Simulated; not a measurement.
# PbLi3, a composed functional: a self-consistent calculation at fixed positions

Program: an electronic-structure code (development build), plane waves with its own PAW datasets. The cell is a known structure type with other elements put in, then strained and with its atoms displaced. It was generated, and needn't be a real material.

## Input

Lengths are in Å, energies in eV and positions fractional. Keys for the starting density, mixing and convergence are left out.

```yaml
crystal:
  lattice:
    - [-0.022723, 2.956749, 3.186102]
    - [3.096605, -0.001328, 3.164707]
    - [3.124293, 2.963041, -0.029015]
  atoms:
    - { symbol: Pb, position: [0.469739, 0.508779, 0.468183] }
    - { symbol: Li, position: [0.985913, 0.023175, 0.026647] }
    - { symbol: Li, position: [0.183347, 0.266591, 0.268591] }
    - { symbol: Li, position: [0.706073, 0.723044, 0.823292] }
kpoints:
  mp_grid: { grid: [3, 3, 3], shift: [0, 0, 0] }
magnetization:
  spin_polarized: false
scf:
  occupations: { method: fermi_dirac }
hamiltonian:
  pseudopotentials: { kind: paw }
  xc:
    exchange: pbe
    correlation: pbe
    exx: { coeff: 0.218, omega: 0.31 }
basis:
  ecutwfc: 420
```

## Result

The hybrid ran on the mesh above. Its free energy and density were then corrected to a 5×5×5 mesh, by adding the change that a PBE run showed between the two meshes.

- Free energy: -12524.4275 eV per cell, -3131.1069 eV per atom (its zero depends on the PAW datasets)
- Valence electrons: 23
- k-points at the start of the run: 14
- Spin: not polarised

Electrons near each atom are the smooth valence density's integral over a sphere (radii in Å: Pb 1.40, Li 1.40). The spheres may overlap, only waves up to 11 Å⁻¹ are summed, and the values aren't ionic charges.

| Atom | Electrons |
|---|---|
| Pb 1 | 12.29 |
| Li 2 | 2.81 |
| Li 3 | 3.08 |
| Li 4 | 3.16 |

Long-wave Fourier components of the smooth valence density, as its integral over the cell times exp(-iG·r), in electrons:

| h k l | d, Å | Re | Im |
|---|---|---|---|
| 0 0 1 | 3.587 | -6.00 | -2.33 |
| 1 0 0 | 3.577 | -6.39 | -1.40 |
| 0 1 0 | 3.546 | -7.36 | 0.17 |
| 1 1 1 | 3.544 | -6.78 | -3.41 |
| 1 1 0 | 3.190 | 6.23 | -0.49 |
| 0 1 1 | 3.122 | 5.82 | 1.52 |
| 1 0 1 | 2.961 | 5.03 | 2.45 |
| 1 0 -1 | 2.249 | 9.10 | 2.18 |
| 1 2 1 | 2.213 | 9.36 | 1.20 |
| 0 1 -1 | 2.173 | 9.00 | -0.28 |
| 2 1 1 | 2.167 | 8.44 | 3.49 |
| 1 1 2 | 2.150 | 8.39 | 1.27 |
| 1 -1 0 | 2.146 | 8.95 | 2.43 |
| 1 1 -1 | 1.916 | -2.93 | 0.02 |

This state isn't known to be the ground state.
